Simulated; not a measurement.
# O4Eu4Cl4, PBE: a self-consistent calculation at fixed positions

Program: an electronic-structure code (development build), plane waves with its own PAW datasets. The cell is strained, with displaced atoms. It was generated, and needn't be a real material.

## Input

Lengths are in Å, energies in eV and positions fractional. Keys for the starting density, mixing and convergence are left out.

```yaml
crystal:
  lattice:
    - [4.042611, -0.000979, -6.609459]
    - [0.045322, 4.299049, 0.027418]
    - [4.001894, 0.091623, 6.585348]
  atoms:
    - { symbol: O, position: [0.988301, 0.989471, 0.991776] }
    - { symbol: O, position: [0.494591, 0.029109, 0.49703] }
    - { symbol: O, position: [0.256947, 0.519656, 0.247302] }
    - { symbol: O, position: [0.736531, 0.500923, 0.725972] }
    - { symbol: Eu, position: [0.437129, 0.536725, 0.614427] }
    - { symbol: Eu, position: [0.911131, 0.495822, 0.083424] }
    - { symbol: Eu, position: [0.349093, 0.004385, 0.161226] }
    - { symbol: Eu, position: [0.838075, 0.989835, 0.675343] }
    - { symbol: Cl, position: [0.182504, 0.51242, 0.809606] }
    - { symbol: Cl, position: [0.682149, 0.51124, 0.321898] }
    - { symbol: Cl, position: [0.05717, 0.997272, 0.45011] }
    - { symbol: Cl, position: [0.563645, 0.974792, 0.897535] }
kpoints:
  mp_grid: { grid: [3, 4, 3], shift: [0.0, 0.5, 0.0] }
magnetization:
  spin_polarized: false
scf:
  occupations: { method: fermi_dirac }
  lower_state_search: "off"
hamiltonian:
  pseudopotentials: { kind: paw }
  xc: pbe
basis:
  ecutwfc: 420
```

## Result

- Free energy: -41649.9279 eV per cell, -3470.8273 eV per atom (its zero depends on the PAW datasets)
- Energy extrapolated to zero smearing: -41648.3780 eV per cell
- Valence electrons: 120
- k-points at the start of the run: 18
- Spin: not polarised

Electrons near each atom are the smooth valence density's integral over a sphere (radii in Å: O 0.95, Eu 1.40, Cl 1.28). The spheres may overlap, only waves up to 11 Å⁻¹ are summed, and the values aren't ionic charges.

| Atom | Electrons |
|---|---|
| O 1 | 5.65 |
| O 2 | 5.62 |
| O 3 | 5.58 |
| O 4 | 5.70 |
| Eu 5 | 14.79 |
| Eu 6 | 14.63 |
| Eu 7 | 14.62 |
| Eu 8 | 14.76 |
| Cl 9 | 6.23 |
| Cl 10 | 6.22 |
| Cl 11 | 6.21 |
| Cl 12 | 6.26 |

Long-wave Fourier components of the smooth valence density, as the integral over the cell of the density times exp(-iG·r), in electrons:

| h k l | d, Å | Re | Im |
|---|---|---|---|
| 1 0 0 | 6.887 | -2.58 | 3.09 |
| 0 0 1 | 6.848 | 0.54 | 5.06 |
| 1 0 -1 | 6.597 | 33.4 | -0.49 |
| 0 1 0 | 4.298 | 0.19 | 4.70 |
| 1 0 1 | 4.021 | -0.30 | -2.59 |
| 2 0 -1 | 3.869 | -3.60 | 2.63 |
| 1 0 -2 | 3.849 | 5.16 | -1.10 |
| 0 1 1 | 3.683 | -2.97 | -0.66 |
| 1 1 0 | 3.665 | 1.40 | -2.38 |
| 1 -1 0 | 3.627 | 0.21 | 0.45 |
| 1 -1 -1 | 3.623 | 2.08 | -25.7 |
| 0 1 -1 | 3.599 | 2.26 | -1.13 |
| 1 1 -1 | 3.579 | -1.58 | -24.6 |
| 2 0 0 | 3.443 | 4.58 | 25.5 |

This state isn't known to be the ground state. Spin polarisation was switched off, and a magnetic state may lie much lower.
